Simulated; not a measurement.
# Ag2Hg2As2S6, r2SCAN: a self-consistent calculation at fixed positions

Program: an electronic-structure code (development build), plane waves with its own PAW datasets. The cell is a known structure type with other elements put in, at an estimated volume, with no exact symmetry. It was generated, and needn't be a real material.

## Input

Lengths are in Å, energies in eV and positions fractional. Keys for the starting density, mixing and convergence are left out.

```yaml
crystal:
  lattice:
    - [-8.00566179, -0.19392367, 0.0343285]
    - [-1.61697559, -5.53263538, 2.82870185]
    - [-1.33394008, 5.5550638, 3.00374236]
  atoms:
    - { symbol: Ag, position: [0.729546, 0.008949, 0.05731] }
    - { symbol: Ag, position: [0.249994, 0.040687, 0.014951] }
    - { symbol: Hg, position: [0.211967, 0.688488, 0.306205] }
    - { symbol: Hg, position: [0.674712, 0.379304, 0.717429] }
    - { symbol: As, position: [0.73324, 0.653042, 0.341998] }
    - { symbol: As, position: [0.197929, 0.368965, 0.686736] }
    - { symbol: S, position: [0.591134, 0.412514, 0.410757] }
    - { symbol: S, position: [0.090807, 0.422242, 0.398691] }
    - { symbol: S, position: [0.007263, 0.189066, 0.754594] }
    - { symbol: S, position: [0.500325, 0.782882, 0.208438] }
    - { symbol: S, position: [0.571935, 0.038199, 0.770943] }
    - { symbol: S, position: [0.0655, 0.767035, 0.007866] }
kpoints:
  mp_grid: { grid: [3, 4, 4], shift: [0.0, 0.5, 0.0] }
magnetization:
  spin_polarized: false
scf:
  occupations: { method: fermi_dirac }
  lower_state_search: "off"
hamiltonian:
  pseudopotentials: { kind: paw }
  xc: r2scan
basis:
  ecutwfc: 500
```

## Result

- Free energy: -58028.4565 eV per cell, -4835.7047 eV per atom (its zero depends on the PAW datasets)
- Energy extrapolated to zero smearing: -58028.4563 eV per cell
- Valence electrons: 144
- k-points at the start of the run: 24
- Spin: not polarised

Electrons near each atom are the smooth valence density's integral over a sphere (radii in Å: Ag 1.40, Hg 1.40, As 1.40, S 1.32). The spheres may overlap, only waves up to 11 Å⁻¹ are summed, and the values aren't ionic charges.

| Atom | Electrons |
|---|---|
| Ag 1 | 18.22 |
| Ag 2 | 18.13 |
| Hg 3 | 18.58 |
| Hg 4 | 18.65 |
| As 5 | 13.97 |
| As 6 | 14.29 |
| S 7 | 5.61 |
| S 8 | 5.52 |
| S 9 | 5.32 |
| S 10 | 5.33 |
| S 11 | 5.31 |
| S 12 | 5.51 |

Long-wave Fourier components of the smooth valence density, as the integral over the cell of the density times exp(-iG·r), in electrons:

| h k l | d, Å | Re | Im |
|---|---|---|---|
| 1 0 0 | 7.119 | -3.17 | -1.01 |
| 0 1 -1 | 5.537 | 1.05 | 4.59 |
| 1 1 0 | 5.351 | 2.18 | -0.05 |
| 1 0 1 | 5.277 | -5.93 | -3.55 |
| 0 0 1 | 5.220 | 9.38 | -6.15 |
| 0 1 0 | 5.083 | -2.58 | -0.87 |
| 1 1 -1 | 4.500 | -6.35 | 2.40 |
| 1 -1 1 | 4.251 | 3.24 | 4.53 |
| 2 1 0 | 3.763 | -9.33 | 12.4 |
| 2 0 1 | 3.662 | -2.79 | 18.7 |
| 1 0 -1 | 3.604 | 4.20 | -0.48 |
| 2 0 0 | 3.559 | -54.0 | -41.8 |
| 1 -1 0 | 3.493 | -5.74 | -3.24 |
| 1 1 1 | 3.264 | 2.17 | 1.77 |

This state isn't known to be the ground state.
